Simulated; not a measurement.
# BaNd2NiH5, revPBE: a self-consistent calculation at fixed positions

Program: an electronic-structure code (development build), plane waves with its own PAW datasets. The cell is a known structure type with other elements put in, then strained and with its atoms displaced. It was generated, and needn't be a real material.

## Input

Lengths are in Å, energies in eV and positions fractional. Keys for the starting density, mixing and convergence are left out.

```yaml
crystal:
  lattice:
    - [0.063965, 5.902593, -0.074011]
    - [3.777839, 0.041288, 0.031503]
    - [1.872981, 3.04461, -5.665526]
  atoms:
    - { symbol: Ba, position: [0.001027, 0.99786, 0.994695] }
    - { symbol: Nd, position: [0.70382, 0.194342, 0.60183] }
    - { symbol: Nd, position: [0.300435, 0.797671, 0.40161] }
    - { symbol: Ni, position: [0.503744, 0.50645, 0.995984] }
    - { symbol: H, position: [0.112736, 0.35412, 0.282721] }
    - { symbol: H, position: [0.592482, 0.34695, 0.294786] }
    - { symbol: H, position: [0.894778, 0.653354, 0.711154] }
    - { symbol: H, position: [0.403457, 0.647268, 0.709737] }
    - { symbol: H, position: [0.499014, 0.014053, 0.999688] }
kpoints:
  mp_grid: { grid: [4, 5, 3], shift: [0.0, 0.0, 0.5] }
magnetization:
  spin_polarized: false
scf:
  occupations: { method: fermi_dirac, width: 0.0306 }
  lower_state_search: "off"
hamiltonian:
  pseudopotentials: { kind: paw }
  xc: revpbe
basis:
  ecutwfc: 420
```

## Result

- Free energy: -26554.6302 eV per cell, -2950.5145 eV per atom (its zero depends on the PAW datasets)
- Energy extrapolated to zero smearing: -26554.5640 eV per cell
- Valence electrons: 61
- k-points at the start of the run: 31
- Spin: not polarised

Electrons near each atom are the smooth valence density's integral over a sphere (radii in Å: Ba 1.40, Nd 1.40, Ni 1.38, H 0.66). The spheres may overlap, only waves up to 11 Å⁻¹ are summed, and the values aren't ionic charges.

| Atom | Electrons |
|---|---|
| Ba 1 | 7.40 |
| Nd 2 | 11.61 |
| Nd 3 | 11.61 |
| Ni 4 | 17.55 |
| H 5 | 0.64 |
| H 6 | 0.64 |
| H 7 | 0.65 |
| H 8 | 0.64 |
| H 9 | 0.68 |

Long-wave Fourier components of the smooth valence density, as its integral over the cell times exp(-iG·r), in electrons:

| h k l | d, Å | Re | Im |
|---|---|---|---|
| 0 0 1 | 5.642 | 5.77 | 0.85 |
| 1 0 1 | 5.285 | -17.4 | 0.32 |
| 1 0 0 | 5.174 | -16.9 | 0.37 |
| 0 1 0 | 3.600 | -6.12 | 0.73 |
| 0 1 1 | 3.563 | -6.68 | 0.45 |
| 1 1 1 | 3.213 | 3.13 | -0.35 |
| 1 0 2 | 3.209 | 0.52 | -0.59 |
| 1 -1 0 | 3.149 | 3.30 | 0.62 |
| 1 0 -1 | 3.135 | 0.23 | 0.48 |
| 2 0 1 | 2.950 | 27.4 | -0.68 |
| 0 0 2 | 2.821 | 18.3 | 0.78 |
| 1 1 0 | 2.793 | 25.0 | -0.55 |
| 1 1 2 | 2.791 | 25.0 | -0.03 |
| 1 -1 1 | 2.784 | 24.8 | 0.12 |

This state isn't known to be the ground state.
